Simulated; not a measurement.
# SnI3Br, PBE: a self-consistent calculation at fixed positions

Program: an electronic-structure code (development build), plane waves with its own PAW datasets. The cell is a crystal's, with a point defect. It was generated, and needn't be a real material.

## Input

Lengths are in Å, energies in eV and positions fractional. Keys for the starting density, mixing and convergence are left out.

```yaml
crystal:
  lattice:
    - [5.940955, -0.091488, 0.093677]
    - [-0.091488, 5.770342, 0.134521]
    - [0.093677, 0.134521, 6.220419]
  atoms:
    - { symbol: Sn, position: [0.985126, 0.991543, 0.008053] }
    - { symbol: I, position: [0.253663, 0.246613, 0.247978] }
    - { symbol: I, position: [0.742032, 0.75181, 0.254331] }
    - { symbol: I, position: [0.244506, 0.745355, 0.757138] }
    - { symbol: Br, position: [0.754553, 0.250507, 0.753576] }
kpoints:
  mp_grid: { grid: [3, 3, 3], shift: [0.5, 0.5, 0.5] }
magnetization:
  spin_polarized: false
scf:
  occupations: { method: fermi_dirac }
  lower_state_search: "off"
hamiltonian:
  pseudopotentials: { kind: paw }
  xc: pbe
basis:
  ecutwfc: 420
```

## Result

- Free energy: -31347.5680 eV per cell, -6269.5136 eV per atom (its zero depends on the PAW datasets)
- Energy extrapolated to zero smearing: -31347.5675 eV per cell
- Valence electrons: 72
- k-points at the start of the run: 14
- Spin: not polarised

Electrons near each atom are the smooth valence density's integral over a sphere (radii in Å: Sn 1.40, I 1.40, Br 1.40). The spheres may overlap, only waves up to 11 Å⁻¹ are summed, and the values aren't ionic charges.

| Atom | Electrons |
|---|---|
| Sn 1 | 12.37 |
| I 2 | 15.10 |
| I 3 | 15.20 |
| I 4 | 15.10 |
| Br 5 | 6.02 |

Long-wave Fourier components of the smooth valence density, as its integral over the cell times exp(-iG·r), in electrons:

| h k l | d, Å | Re | Im |
|---|---|---|---|
| 0 0 1 | 6.213 | 12.5 | -9.64 |
| 1 0 0 | 5.936 | 11.3 | -7.96 |
| 0 1 0 | 5.764 | 11.7 | 9.51 |
| 1 0 1 | 4.362 | 18.4 | 0.95 |
| 0 1 1 | 4.325 | 1.70 | -0.82 |
| 1 0 -1 | 4.225 | 1.61 | -1.02 |
| 1 -1 0 | 4.204 | 18.1 | 0.64 |
| 0 1 -1 | 4.133 | 17.9 | 1.83 |
| 1 1 0 | 4.070 | 1.44 | 1.66 |
| 1 -1 -1 | 3.499 | 8.14 | 38.6 |
| 1 1 1 | 3.492 | 8.78 | 38.6 |
| 1 -1 1 | 3.465 | 8.49 | -37.7 |
| 1 1 -1 | 3.323 | 10.3 | -34.5 |
| 0 0 2 | 3.107 | -25.9 | 0.49 |

This state isn't known to be the ground state.
